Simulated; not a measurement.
# F12Cu2Pt2P, r2SCAN: a self-consistent calculation at fixed positions

Program: an electronic-structure code (development build), plane waves with its own PAW datasets. The cell is a crystal's, with a point defect. It was generated, and needn't be a real material.

## Input

Lengths are in Å, energies in eV and positions fractional. Keys for the starting density, mixing and convergence are left out.

```yaml
crystal:
  lattice:
    - [5.284804, -0.045622, -0.016955]
    - [2.556841, 4.530383, 0.023988]
    - [-2.543671, -1.370717, 9.686626]
  atoms:
    - { symbol: F, position: [0.725012, 0.337561, 0.108075] }
    - { symbol: F, position: [0.265934, 0.682235, 0.880136] }
    - { symbol: Cu, position: [0.033552, 0.992925, 0.019513], spin: 1.0 }
    - { symbol: Cu, position: [0.497657, 0.517349, 0.518856], spin: -1.0 }
    - { symbol: F, position: [0.990286, 0.771741, 0.12338] }
    - { symbol: F, position: [0.974832, 0.307372, 0.883674] }
    - { symbol: F, position: [0.203241, 0.352385, 0.370515] }
    - { symbol: F, position: [0.908992, 0.507856, 0.626453] }
    - { symbol: F, position: [0.446213, 0.010711, 0.139866] }
    - { symbol: F, position: [0.629384, 0.960098, 0.868782] }
    - { symbol: F, position: [0.790911, 0.066947, 0.350686] }
    - { symbol: F, position: [0.226324, 0.900858, 0.62847] }
    - { symbol: F, position: [0.554254, 0.749218, 0.382463] }
    - { symbol: F, position: [0.522726, 0.210906, 0.630524] }
    - { symbol: Pt, position: [0.801177, 0.705312, 0.252108] }
    - { symbol: Pt, position: [0.196237, 0.232596, 0.733215] }
    - { symbol: P, position: [0.957269, 0.843242, 0.709105] }
kpoints:
  mp_grid: { grid: [4, 4, 2], shift: [0.5, 0.5, 0.0] }
magnetization:
  spin_polarized: true
scf:
  occupations: { method: fermi_dirac, width: 0.0386 }
hamiltonian:
  pseudopotentials: { kind: paw }
  xc: r2scan
basis:
  ecutwfc: 500
```

## Result

- Free energy: -48794.4812 eV per cell, -2870.2636 eV per atom (its zero depends on the PAW datasets)
- Energy extrapolated to zero smearing: -48794.4771 eV per cell
- Valence electrons: 163
- k-points at the start of the run: 16
- Spin: collinear
- Total spin moment of the cell: about -1.0 μB

Electrons near each atom are the smooth valence density's integral over a sphere (radii in Å: F 0.96, Cu 1.40, Pt 1.40, P 1.39). The spheres may overlap, only waves up to 11 Å⁻¹ are summed, and the values aren't ionic charges. The spin moments are the program's own, from other spheres that don't overlap.

| Atom | Electrons | Spin moment, μB |
|---|---|---|
| F 1 | 6.65 | 0.07 |
| F 2 | 6.65 | -0.05 |
| Cu 3 | 18.53 | 0.65 |
| Cu 4 | 18.18 | 0.07 |
| F 5 | 6.76 | 0.02 |
| F 6 | 6.70 | -0.11 |
| F 7 | 6.60 | 0.00 |
| F 8 | 6.87 | -0.05 |
| F 9 | 6.63 | 0.00 |
| F 10 | 6.61 | -0.04 |
| F 11 | 6.71 | 0.00 |
| F 12 | 6.93 | -0.07 |
| F 13 | 6.70 | 0.01 |
| F 14 | 6.69 | -0.05 |
| Pt 15 | 16.89 | -0.03 |
| Pt 16 | 17.72 | -0.72 |
| P 17 | 4.28 | -0.05 |

Long-wave Fourier components of the smooth valence density, as its integral over the cell times exp(-iG·r), in electrons:

| h k l | d, Å | Re | Im |
|---|---|---|---|
| 0 0 1 | 9.688 | -1.68 | 3.45 |
| 0 0 2 | 4.844 | 0.04 | -11.8 |
| 1 0 0 | 4.563 | 9.10 | 1.14 |
| 0 1 0 | 4.510 | 6.66 | 2.37 |
| 1 1 -1 | 4.453 | -1.88 | -2.91 |
| 1 0 -1 | 4.415 | 3.42 | -0.07 |
| 1 1 0 | 4.329 | 1.20 | -5.85 |
| 0 1 -1 | 4.319 | 9.49 | 3.20 |
| 0 1 1 | 3.892 | 55.2 | 1.09 |
| 1 0 1 | 3.891 | 62.2 | 2.35 |
| 1 1 -2 | 3.812 | 55.4 | 5.04 |
| 1 0 -2 | 3.630 | -6.97 | -1.63 |
| 1 1 1 | 3.590 | 13.5 | 3.53 |
| 0 1 -2 | 3.550 | -0.11 | 3.91 |

This state isn't known to be the ground state.
